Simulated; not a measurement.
# Sr4Zn4As6, r2SCAN: a self-consistent calculation at fixed positions

Program: an electronic-structure code (development build), plane waves with its own PAW datasets. The cell is strained, with displaced atoms. It was generated, and needn't be a real material.

## Input

Lengths are in Å, energies in eV and positions fractional. Keys for the starting density, mixing and convergence are left out.

```yaml
crystal:
  lattice:
    - [-0.038135, 4.291029, -0.052125]
    - [8.465048, -2.217817, 0.05012]
    - [-1.124375, 2.272242, -9.866489]
  atoms:
    - { symbol: Sr, position: [0.282816, 0.874689, 0.336474] }
    - { symbol: Sr, position: [0.742455, 0.134009, 0.663996] }
    - { symbol: Sr, position: [0.384106, 0.729953, 0.952734] }
    - { symbol: Sr, position: [0.596249, 0.273598, 0.052441] }
    - { symbol: Zn, position: [0.04841, 0.762082, 0.68455] }
    - { symbol: Zn, position: [0.97671, 0.242178, 0.311149] }
    - { symbol: Zn, position: [0.404339, 0.476821, 0.659046] }
    - { symbol: Zn, position: [0.595148, 0.537625, 0.349542] }
    - { symbol: As, position: [0.089541, 0.03415, 0.872627] }
    - { symbol: As, position: [0.902543, 0.968469, 0.127716] }
    - { symbol: As, position: [0.164041, 0.519646, 0.211682] }
    - { symbol: As, position: [0.839632, 0.501076, 0.804573] }
    - { symbol: As, position: [0.396941, 0.231074, 0.457811] }
    - { symbol: As, position: [0.617657, 0.752783, 0.530886] }
kpoints:
  mp_grid: { grid: [5, 2, 2], shift: [0.0, 0.0, 0.0] }
magnetization:
  spin_polarized: false
scf:
  occupations: { method: fermi_dirac, width: 0.0325 }
  lower_state_search: "off"
hamiltonian:
  pseudopotentials: { kind: paw }
  xc: r2scan
basis:
  ecutwfc: 500
```

## Result

- Free energy: -56723.2864 eV per cell, -4051.6633 eV per atom (its zero depends on the PAW datasets)
- Energy extrapolated to zero smearing: -56723.2863 eV per cell
- Valence electrons: 178
- k-points at the start of the run: 12
- Spin: not polarised

Electrons near each atom are the smooth valence density's integral over a sphere (radii in Å: Sr 1.40, Zn 1.40, As 1.40). The spheres may overlap, only waves up to 11 Å⁻¹ are summed, and the values aren't ionic charges.

| Atom | Electrons |
|---|---|
| Sr 1 | 8.07 |
| Sr 2 | 8.03 |
| Sr 3 | 7.99 |
| Sr 4 | 7.98 |
| Zn 5 | 11.13 |
| Zn 6 | 11.15 |
| Zn 7 | 11.12 |
| Zn 8 | 11.25 |
| As 9 | 14.02 |
| As 10 | 14.03 |
| As 11 | 14.19 |
| As 12 | 14.18 |
| As 13 | 14.14 |
| As 14 | 14.21 |

Long-wave Fourier components of the smooth valence density, as its integral over the cell times exp(-iG·r), in electrons:

| h k l | d, Å | Re | Im |
|---|---|---|---|
| 0 0 1 | 9.835 | -13.7 | -1.49 |
| 0 1 0 | 8.390 | -9.79 | 2.41 |
| 0 1 -1 | 6.776 | 25.0 | -0.16 |
| 0 1 1 | 6.051 | 0.60 | -1.20 |
| 0 0 2 | 4.918 | -16.3 | 3.50 |
| 0 1 -2 | 4.471 | 10.6 | 1.69 |
| 0 2 0 | 4.195 | 8.00 | -6.75 |
| 1 -1 1 | 4.123 | 10.8 | 0.10 |
| 1 0 0 | 4.057 | 5.57 | -0.84 |
| 1 0 1 | 4.048 | 19.8 | 1.64 |
| 0 1 2 | 4.046 | 32.5 | -1.44 |
| 1 -1 0 | 4.038 | 20.6 | -0.26 |
| 0 2 -1 | 4.028 | 24.7 | 1.17 |
| 0 2 1 | 3.709 | 36.6 | 3.37 |

This state isn't known to be the ground state.
